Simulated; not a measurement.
# Se4TiHf, PBE: a self-consistent calculation at fixed positions

Program: an electronic-structure code (development build), plane waves with its own PAW datasets. The cell is a known structure type with other elements put in, then strained and with its atoms displaced. It was generated, and needn't be a real material.

## Input

Lengths are in Å, energies in eV and positions fractional. Keys for the starting density, mixing and convergence are left out.

```yaml
crystal:
  lattice:
    - [6.223896, -0.002156, 0.017493]
    - [-0.001297, 3.754899, -0.004829]
    - [0.01778, -0.008161, 6.333443]
  atoms:
    - { symbol: Se, position: [0.253414, 0.988685, 0.279089] }
    - { symbol: Se, position: [0.719892, 0.995849, 0.67731] }
    - { symbol: Ti, position: [0.001627, 0.021277, 0.011776] }
    - { symbol: Se, position: [0.216441, 0.5419, 0.859751] }
    - { symbol: Se, position: [0.70073, 0.473997, 0.188011] }
    - { symbol: Hf, position: [0.018852, 0.470233, 0.523043] }
kpoints:
  mp_grid: { grid: [3, 5, 3], shift: [0.0, 0.5, 0.0] }
magnetization:
  spin_polarized: false
scf:
  occupations: { method: fermi_dirac }
  lower_state_search: "off"
hamiltonian:
  pseudopotentials: { kind: paw }
  xc: pbe
basis:
  ecutwfc: 420
```

## Result

- Free energy: -40103.2246 eV per cell, -6683.8708 eV per atom (its zero depends on the PAW datasets)
- Energy extrapolated to zero smearing: -40103.2007 eV per cell
- Valence electrons: 102
- k-points at the start of the run: 23
- Spin: not polarised

Electrons near each atom are the smooth valence density's integral over a sphere (radii in Å: Se 1.40, Ti 1.40, Hf 1.40). The spheres may overlap, only waves up to 11 Å⁻¹ are summed, and the values aren't ionic charges.

| Atom | Electrons |
|---|---|
| Se 1 | 15.11 |
| Se 2 | 14.95 |
| Ti 3 | 10.94 |
| Se 4 | 15.25 |
| Se 5 | 14.84 |
| Hf 6 | 23.82 |

Long-wave Fourier components of the smooth valence density, as its integral over the cell times exp(-iG·r), in electrons:

| h k l | d, Å | Re | Im |
|---|---|---|---|
| 0 0 1 | 6.333 | -6.90 | -0.89 |
| 1 0 0 | 6.224 | 28.9 | -3.32 |
| 1 0 1 | 4.452 | -12.8 | 1.81 |
| 1 0 -1 | 4.427 | -7.42 | -10.6 |
| 0 1 0 | 3.755 | -10.4 | -2.39 |
| 0 1 -1 | 3.233 | 9.86 | 5.48 |
| 0 1 1 | 3.226 | 3.69 | 0.96 |
| 1 -1 0 | 3.216 | -16.1 | 5.13 |
| 1 1 0 | 3.214 | -6.56 | -1.36 |
| 0 0 2 | 3.167 | -3.03 | -7.93 |
| 2 0 0 | 3.112 | -16.1 | -19.0 |
| 1 -1 1 | 2.873 | -16.2 | -13.4 |
| 1 1 1 | 2.867 | -9.96 | -8.83 |
| 1 1 -1 | 2.865 | 62.9 | 10.2 |

This state isn't known to be the ground state.
